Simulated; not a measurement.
# Na4Ag2As2, r2SCAN: a self-consistent calculation at fixed positions

Program: an electronic-structure code (development build), plane waves with its own PAW datasets. The cell is disordered. It was generated, and needn't be a real material.

## Input

Lengths are in Å, energies in eV and positions fractional. Keys for the starting density, mixing and convergence are left out.

```yaml
crystal:
  lattice:
    - [5.313862, 0.376587, 0.575791]
    - [0.181784, 5.931925, 0.011517]
    - [0.177589, -0.908248, 6.077556]
  atoms:
    - { symbol: Na, position: [0.355271, 0.788947, 0.498128] }
    - { symbol: Na, position: [0.693609, 0.260031, 0.32816] }
    - { symbol: Na, position: [0.187656, 0.28863, 0.717704] }
    - { symbol: Na, position: [0.645635, 0.535548, 0.815076] }
    - { symbol: Ag, position: [0.193625, 0.413387, 0.201265] }
    - { symbol: Ag, position: [0.798319, 0.969854, 0.675578] }
    - { symbol: As, position: [0.919687, 0.809337, 0.083894] }
    - { symbol: As, position: [0.339167, 0.952313, 0.980504] }
kpoints:
  mp_grid: { grid: [4, 3, 3], shift: [0.0, 0.5, 0.5] }
magnetization:
  spin_polarized: false
scf:
  occupations: { method: methfessel_paxton, width: 0.1001 }
  lower_state_search: "off"
hamiltonian:
  pseudopotentials: { kind: paw }
  xc: r2scan
basis:
  ecutwfc: 500
```

## Result

- Free energy: -30891.2550 eV per cell, -3861.4069 eV per atom (its zero depends on the PAW datasets)
- Energy extrapolated to zero smearing: -30891.2547 eV per cell
- Valence electrons: 104
- k-points at the start of the run: 19
- Spin: not polarised

Electrons near each atom are the smooth valence density's integral over a sphere (radii in Å: Na 1.40, Ag 1.40, As 1.40). The spheres may overlap, only waves up to 11 Å⁻¹ are summed, and the values aren't ionic charges.

| Atom | Electrons |
|---|---|
| Na 1 | 8.29 |
| Na 2 | 8.30 |
| Na 3 | 8.32 |
| Na 4 | 8.34 |
| Ag 5 | 17.99 |
| Ag 6 | 17.99 |
| As 7 | 13.90 |
| As 8 | 13.96 |

Long-wave Fourier components of the smooth valence density, as the integral over the cell of the density times exp(-iG·r), in electrons:

| h k l | d, Å | Re | Im |
|---|---|---|---|
| 0 0 1 | 6.022 | 12.1 | 1.93 |
| 0 1 0 | 5.829 | 11.5 | 4.54 |
| 1 0 0 | 5.277 | 5.79 | -4.32 |
| 0 1 -1 | 4.568 | 6.42 | -9.43 |
| 1 0 1 | 4.280 | -9.54 | -15.9 |
| 1 1 0 | 4.171 | -7.49 | 13.4 |
| 0 1 1 | 3.890 | -5.29 | 24.1 |
| 1 0 -1 | 3.717 | 19.5 | -3.31 |
| 1 -1 0 | 3.696 | 7.77 | 11.9 |
| 1 -1 1 | 3.475 | 4.39 | -4.54 |
| 1 1 -1 | 3.433 | -24.4 | -4.67 |
| 1 1 1 | 3.425 | -1.67 | -0.52 |
| 0 0 2 | 3.011 | -11.0 | -15.8 |
| 0 2 0 | 2.914 | 5.88 | 31.7 |

This state isn't known to be the ground state.
